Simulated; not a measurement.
# MgPt3La2Sc2, RPBE: a self-consistent calculation at fixed positions

Program: an electronic-structure code (development build), plane waves with its own PAW datasets. The cell is a stack of two films. It was generated, and needn't be a real material.

## Input

Lengths are in Å, energies in eV and positions fractional. Keys for the starting density, mixing and convergence are left out.

```yaml
crystal:
  lattice:
    - [3.876623, 0.035559, 0.01603]
    - [-0.035559, -3.923528, -0.042849]
    - [0.050338, 0.134554, 12.541145]
  atoms:
    - { symbol: Mg, position: [0.654479, 0.310643, 0.229165] }
    - { symbol: Pt, position: [0.155598, 0.784999, 0.215281] }
    - { symbol: Pt, position: [0.133788, 0.295068, 0.076489] }
    - { symbol: Pt, position: [0.657936, 0.825883, 0.079149] }
    - { symbol: La, position: [0.322848, 0.382359, 0.416097] }
    - { symbol: La, position: [0.304002, 0.392265, 0.735652] }
    - { symbol: Sc, position: [0.783949, 0.865749, 0.568377] }
    - { symbol: Sc, position: [0.790668, 0.840244, 0.900291] }
kpoints:
  mp_grid: { grid: [5, 5, 2], shift: [0.0, 0.5, 0.0] }
magnetization:
  spin_polarized: false
scf:
  occupations: { method: fermi_dirac }
  lower_state_search: "off"
hamiltonian:
  pseudopotentials: { kind: paw }
  xc: rpbe
basis:
  ecutwfc: 420
```

## Result

- Free energy: -56336.6382 eV per cell, -7042.0798 eV per atom (its zero depends on the PAW datasets)
- Energy extrapolated to zero smearing: -56336.4939 eV per cell
- Valence electrons: 108
- k-points at the start of the run: 26
- Spin: not polarised

Electrons near each atom are the smooth valence density's integral over a sphere (radii in Å: Mg 1.40, Pt 1.40, La 1.40, Sc 1.40). The spheres may overlap, only waves up to 11 Å⁻¹ are summed, and the values aren't ionic charges.

| Atom | Electrons |
|---|---|
| Mg 1 | 9.37 |
| Pt 2 | 17.21 |
| Pt 3 | 17.09 |
| Pt 4 | 17.31 |
| La 5 | 8.33 |
| La 6 | 8.27 |
| Sc 7 | 9.43 |
| Sc 8 | 9.68 |

Long-wave Fourier components of the smooth valence density, as its integral over the cell times exp(-iG·r), in electrons:

| h k l | d, Å | Re | Im |
|---|---|---|---|
| 0 0 1 | 12.539 | 25.0 | -27.4 |
| 0 0 2 | 6.269 | -0.40 | -27.9 |
| 0 0 3 | 4.179 | -11.3 | -5.94 |
| 0 1 0 | 3.922 | 2.67 | 9.24 |
| 1 0 0 | 3.876 | 3.63 | 0.96 |
| 0 1 -1 | 3.767 | 4.47 | 3.25 |
| 0 1 1 | 3.721 | 5.35 | 5.53 |
| 1 0 1 | 3.711 | -3.21 | 1.34 |
| 1 0 -1 | 3.695 | 12.6 | 5.58 |
| 0 1 -2 | 3.358 | 4.28 | 6.27 |
| 1 0 2 | 3.308 | 1.17 | 8.31 |
| 0 1 2 | 3.293 | 10.3 | -2.65 |
| 1 0 -2 | 3.285 | 0.86 | 15.6 |
| 0 0 4 | 3.135 | 0.94 | -6.20 |

This state isn't known to be the ground state.
